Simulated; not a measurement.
# Lu2As2O8, a composed functional: a self-consistent calculation at fixed positions

Program: an electronic-structure code (development build), plane waves with its own PAW datasets. The cell is a known structure type with other elements put in, at an estimated volume, with no exact symmetry. It was generated, and needn't be a real material.

## Input

Lengths are in Å, energies in eV and positions fractional. Keys for the starting density, mixing and convergence are left out.

```yaml
crystal:
  lattice:
    - [-3.41775493, 3.49511855, 3.05496004]
    - [3.41266539, -3.41755937, 2.96068985]
    - [3.39734911, 3.39715256, -2.96649512]
  atoms:
    - { symbol: Lu, position: [0.883326, 0.116491, 0.732853] }
    - { symbol: Lu, position: [0.13329, 0.886712, 0.235568] }
    - { symbol: As, position: [0.637191, 0.370154, 0.241071] }
    - { symbol: As, position: [0.397408, 0.640253, 0.757633] }
    - { symbol: O, position: [0.282938, 0.210307, 0.070857] }
    - { symbol: O, position: [0.242183, 0.641364, 0.916158] }
    - { symbol: O, position: [0.663293, 0.221143, 0.451968] }
    - { symbol: O, position: [0.249643, 0.324167, 0.598849] }
    - { symbol: O, position: [0.716359, 0.792307, 0.910454] }
    - { symbol: O, position: [0.79699, 0.709266, 0.429656] }
    - { symbol: O, position: [0.366142, 0.78855, 0.551149] }
    - { symbol: O, position: [0.805303, 0.37732, 0.084343] }
kpoints:
  mp_grid: { grid: [4, 4, 4], shift: [0.5, 0.0, 0.5] }
magnetization:
  spin_polarized: false
scf:
  occupations: { method: fermi_dirac }
  lower_state_search: "off"
hamiltonian:
  pseudopotentials: { kind: paw }
  xc: { exchange: { pbe: 0.83, rpbe: 0.17 }, correlation: pbe }
basis:
  ecutwfc: 420
```

## Result

- Free energy: -43724.5967 eV per cell, -3643.7164 eV per atom (its zero depends on the PAW datasets)
- Energy extrapolated to zero smearing: -43724.5967 eV per cell
- Valence electrons: 128
- k-points at the start of the run: 32
- Spin: not polarised

Electrons near each atom are the smooth valence density's integral over a sphere (radii in Å: Lu 1.40, As 1.40, O 0.95). The spheres may overlap, only waves up to 11 Å⁻¹ are summed, and the values aren't ionic charges.

| Atom | Electrons |
|---|---|
| Lu 1 | 23.02 |
| Lu 2 | 22.90 |
| As 3 | 18.79 |
| As 4 | 20.74 |
| O 5 | 5.91 |
| O 6 | 6.30 |
| O 7 | 5.91 |
| O 8 | 6.27 |
| O 9 | 6.18 |
| O 10 | 6.03 |
| O 11 | 5.92 |
| O 12 | 6.16 |

Long-wave Fourier components of the smooth valence density, as its integral over the cell times exp(-iG·r), in electrons:

| h k l | d, Å | Re | Im |
|---|---|---|---|
| 1 -1 0 | 4.858 | 1.93 | 1.19 |
| 0 0 1 | 4.829 | 0.01 | 1.54 |
| 1 0 0 | 4.590 | 6.71 | 0.34 |
| 1 0 -1 | 4.511 | 7.69 | -1.94 |
| 0 1 0 | 4.504 | 8.96 | 0.99 |
| 0 1 -1 | 4.474 | -5.76 | 1.99 |
| 1 -1 1 | 3.445 | -64.6 | 1.47 |
| 1 -1 -1 | 3.405 | 66.9 | -7.64 |
| 1 1 -1 | 3.007 | 2.35 | -1.92 |
| 2 -1 0 | 2.769 | 1.46 | -3.27 |
| 1 0 1 | 2.757 | -1.23 | -4.99 |
| 2 -1 -1 | 2.741 | 3.30 | -2.21 |
| 0 1 1 | 2.728 | -1.16 | 1.64 |
| 1 -2 1 | 2.716 | -0.52 | -1.72 |

This state isn't known to be the ground state.
